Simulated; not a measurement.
# Ag2FeSnS4, PBE with spin-orbit coupling: a self-consistent calculation at fixed positions

Program: an electronic-structure code (development build), plane waves with its own PAW datasets. The cell is a known structure type with other elements put in, at an estimated volume. It was generated, and needn't be a real material.

## Input

Lengths are in Å, energies in eV and positions fractional. Keys for the starting density, mixing and convergence are left out.

```yaml
crystal:
  lattice:
    - [0.0, 5.59273483, 0.0]
    - [5.59273483, 0.0, 0.0]
    - [2.79636692, 2.79636692, -5.5039612]
  atoms:
    - { symbol: Ag, position: [0.75, 0.25, 0.5] }
    - { symbol: Ag, position: [0.25, 0.75, 0.5] }
    - { symbol: Fe, position: [0.0, 0.0, 0.0], spin: 4, spin_axis: [0.0, 1.0, 0.0] }
    - { symbol: Sn, position: [0.5, 0.5, 0.0] }
    - { symbol: S, position: [0.62593, 0.62593, 0.25976] }
    - { symbol: S, position: [0.37407, 0.88569, 0.74024] }
    - { symbol: S, position: [0.11431, 0.11431, 0.25976] }
    - { symbol: S, position: [0.88569, 0.37407, 0.74024] }
kpoints:
  mp_grid: { grid: [4, 4, 3], shift: [0.5, 0.5, 0.5] }
magnetization:
  noncollinear: true
  spin_orbit: true
scf:
  occupations: { method: fermi_dirac }
hamiltonian:
  pseudopotentials: { kind: paw_fr }
  xc: pbe
basis:
  ecutwfc: 420
```

## Result

- Free energy: -29302.3836 eV per cell, -3662.7979 eV per atom (its zero depends on the PAW datasets)
- Energy extrapolated to zero smearing: -29302.3451 eV per cell
- Valence electrons: 92
- k-points at the start of the run: 48
- Spin: spinor wavefunctions
- Total spin moment of the cell: about (0.0, 3.9, 0.0) μB

Electrons near each atom are the smooth valence density's integral over a sphere (radii in Å: Ag 1.40, Fe 1.40, Sn 1.40, S 1.32). The spheres may overlap, only waves up to 11 Å⁻¹ are summed, and the values aren't ionic charges. The spin moments are the program's own, under a smooth weight round each atom that overlaps its neighbours', so an atom can show some of a neighbour's spin and they needn't add up to the total.

| Atom | Electrons | Spin moment (x, y, z), μB |
|---|---|---|
| Ag 1 | 18.34 | 0.00, 0.06, 0.00 |
| Ag 2 | 18.34 | 0.00, 0.06, 0.00 |
| Fe 3 | 15.27 | 0.00, 3.10, 0.00 |
| Sn 4 | 12.28 | 0.00, 0.01, 0.00 |
| S 5 | 5.48 | 0.00, 0.08, 0.00 |
| S 6 | 5.48 | 0.00, 0.08, 0.00 |
| S 7 | 5.48 | 0.00, 0.08, 0.00 |
| S 8 | 5.48 | 0.00, 0.08, 0.00 |

Long-wave Fourier components of the smooth valence density, as its integral over the cell times exp(-iG·r), in electrons:

| h k l | d, Å | Re | Im |
|---|---|---|---|
| 0 0 1 | 5.504 | -8.72 | 0.00 |
| 0 1 0 | 4.986 | 3.29 | 0.00 |
| 0 1 1 | 4.986 | 3.29 | 0.00 |
| 1 0 0 | 4.986 | 3.29 | 0.00 |
| 1 0 1 | 4.986 | 3.29 | 0.00 |
| 1 1 1 | 3.955 | -7.00 | 0.00 |
| 1 -1 0 | 3.955 | -7.00 | 0.00 |
| 1 -1 -1 | 3.212 | 46.7 | 11.7 |
| 1 1 0 | 3.212 | 46.7 | -11.7 |
| 1 -1 1 | 3.212 | 46.7 | -11.7 |
| 1 1 2 | 3.212 | 46.7 | 11.7 |
| 0 1 2 | 3.068 | 2.96 | 0.00 |
| 0 1 -1 | 3.068 | 2.96 | 0.00 |
| 1 0 -1 | 3.068 | 2.96 | 0.00 |

This state isn't known to be the ground state.
